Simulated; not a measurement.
# Mg8La4, PBE: a self-consistent calculation at fixed positions

Program: an electronic-structure code (development build), plane waves with its own PAW datasets. The cell is a known structure type with other elements put in, at an estimated volume. It was generated, and needn't be a real material.

## Input

Lengths are in Å, energies in eV and positions fractional. Keys for the starting density, mixing and convergence are left out.

```yaml
crystal:
  lattice:
    - [3.098792, 5.367262, 0.0]
    - [-3.098792, 5.367262, 0.0]
    - [0.0, 0.0, 10.027321]
  atoms:
    - { symbol: Mg, position: [0.833, 0.833, 0.25] }
    - { symbol: Mg, position: [0.167, 0.666, 0.75] }
    - { symbol: Mg, position: [0.334, 0.833, 0.25] }
    - { symbol: Mg, position: [0.167, 0.167, 0.75] }
    - { symbol: Mg, position: [0.833, 0.334, 0.25] }
    - { symbol: Mg, position: [0.666, 0.167, 0.75] }
    - { symbol: Mg, position: [0.0, 0.0, 0.0] }
    - { symbol: Mg, position: [0.0, 0.0, 0.5] }
    - { symbol: La, position: [0.3333, 0.3334, 0.063] }
    - { symbol: La, position: [0.6666, 0.6667, 0.563] }
    - { symbol: La, position: [0.3333, 0.3334, 0.437] }
    - { symbol: La, position: [0.6667, 0.6667, 0.937] }
kpoints:
  mp_grid: { grid: [4, 4, 2], shift: [0.0, 0.0, 0.5] }
magnetization:
  spin_polarized: false
scf:
  occupations: { method: fermi_dirac }
  lower_state_search: "off"
hamiltonian:
  pseudopotentials: { kind: paw }
  xc: pbe
basis:
  ecutwfc: 420
```

## Result

- Free energy: -40392.3556 eV per cell, -3366.0296 eV per atom (its zero depends on the PAW datasets)
- Energy extrapolated to zero smearing: -40392.1183 eV per cell
- Valence electrons: 124
- k-points at the start of the run: 10
- Spin: not polarised

Electrons near each atom are the smooth valence density's integral over a sphere (radii in Å: Mg 1.40, La 1.40). The spheres may overlap, only waves up to 11 Å⁻¹ are summed, and the values aren't ionic charges.

| Atom | Electrons |
|---|---|
| Mg 1 | 8.93 |
| Mg 2 | 8.93 |
| Mg 3 | 8.93 |
| Mg 4 | 8.93 |
| Mg 5 | 8.93 |
| Mg 6 | 8.93 |
| Mg 7 | 8.93 |
| Mg 8 | 8.93 |
| La 9 | 8.20 |
| La 10 | 8.20 |
| La 11 | 8.20 |
| La 12 | 8.20 |

Long-wave Fourier components of the smooth valence density, as its integral over the cell times exp(-iG·r), in electrons:

| h k l | d, Å | Re | Im |
|---|---|---|---|
| 0 1 0 | 5.367 | 10.7 | 0.00 |
| 1 0 0 | 5.367 | 10.7 | 0.00 |
| 1 1 0 | 5.367 | 10.7 | 0.00 |
| 0 0 2 | 5.014 | -13.8 | 0.00 |
| 0 1 1 | 4.732 | 5.37 | 0.00 |
| 0 1 -1 | 4.732 | -5.37 | 0.00 |
| 1 0 1 | 4.732 | 5.37 | 0.00 |
| 1 0 -1 | 4.732 | -5.36 | 0.00 |
| 1 1 1 | 4.732 | -5.37 | 0.00 |
| 1 1 -1 | 4.732 | 5.36 | 0.00 |
| 0 1 2 | 3.664 | 0.46 | 0.00 |
| 0 1 -2 | 3.664 | 0.46 | 0.00 |
| 1 1 2 | 3.664 | 0.46 | 0.00 |
| 1 1 -2 | 3.664 | 0.46 | 0.00 |

This state isn't known to be the ground state.
